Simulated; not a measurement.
# Al4As2In, a composed functional: a self-consistent calculation at fixed positions

Program: an electronic-structure code (development build), plane waves with its own PAW datasets. The cell is a crystal's, with a point defect. It was generated, and needn't be a real material.

## Input

Lengths are in Å, energies in eV and positions fractional. Keys for the starting density, mixing and convergence are left out.

```yaml
crystal:
  lattice:
    - [4.105099, 0.003202, 0.009792]
    - [0.003202, 4.06586, -0.000758]
    - [0.016125, -0.001248, 6.751973]
  atoms:
    - { symbol: Al, position: [0.022996, 0.02831, 0.999539] }
    - { symbol: Al, position: [0.484885, 0.525367, 0.968771] }
    - { symbol: Al, position: [0.99454, 0.525373, 0.343236] }
    - { symbol: Al, position: [0.484101, 0.98148, 0.637728] }
    - { symbol: As, position: [0.016494, 0.519335, 0.753449] }
    - { symbol: As, position: [0.555707, 0.975905, 0.271733] }
    - { symbol: In, position: [0.973124, 0.025964, 0.539977] }
kpoints:
  mp_grid: { grid: [5, 5, 3], shift: [0.0, 0.5, 0.0] }
magnetization:
  spin_polarized: false
scf:
  occupations: { method: fermi_dirac }
  lower_state_search: "off"
hamiltonian:
  pseudopotentials: { kind: paw }
  xc:
    exchange: { pbe: { weight: 1.0, kappa: 1.009, mu: 0.2514 } }
    correlation: pbe
basis:
  ecutwfc: 420
```

## Result

- Free energy: -17542.6146 eV per cell, -2506.0878 eV per atom (its zero depends on the PAW datasets)
- Energy extrapolated to zero smearing: -17542.5715 eV per cell
- Valence electrons: 55
- k-points at the start of the run: 38
- Spin: not polarised

Electrons near each atom are the smooth valence density's integral over a sphere (radii in Å: Al 1.40, As 1.40, In 1.40). The spheres may overlap, only waves up to 11 Å⁻¹ are summed, and the values aren't ionic charges.

| Atom | Electrons |
|---|---|
| Al 1 | 2.17 |
| Al 2 | 2.19 |
| Al 3 | 2.31 |
| Al 4 | 2.90 |
| As 5 | 14.51 |
| As 6 | 14.30 |
| In 7 | 12.59 |

Long-wave Fourier components of the smooth valence density, as its integral over the cell times exp(-iG·r), in electrons:

| h k l | d, Å | Re | Im |
|---|---|---|---|
| 0 0 1 | 6.752 | -10.9 | 3.25 |
| 1 0 0 | 4.105 | 9.96 | 4.01 |
| 0 1 0 | 4.066 | 9.30 | 1.99 |
| 1 0 1 | 3.515 | -1.79 | 19.7 |
| 1 0 -1 | 3.500 | -11.0 | -23.9 |
| 0 1 -1 | 3.484 | -10.6 | 19.4 |
| 0 1 1 | 3.482 | -9.30 | -17.4 |
| 0 0 2 | 3.376 | -12.8 | -0.36 |
| 1 1 0 | 2.891 | -12.0 | 4.01 |
| 1 -1 0 | 2.886 | -11.6 | 7.00 |
| 1 1 1 | 2.661 | -4.93 | 1.42 |
| 1 -1 1 | 2.658 | -0.52 | -2.22 |
| 1 1 -1 | 2.655 | -4.53 | -2.02 |
| 1 -1 -1 | 2.651 | -8.49 | -3.01 |

This state isn't known to be the ground state.
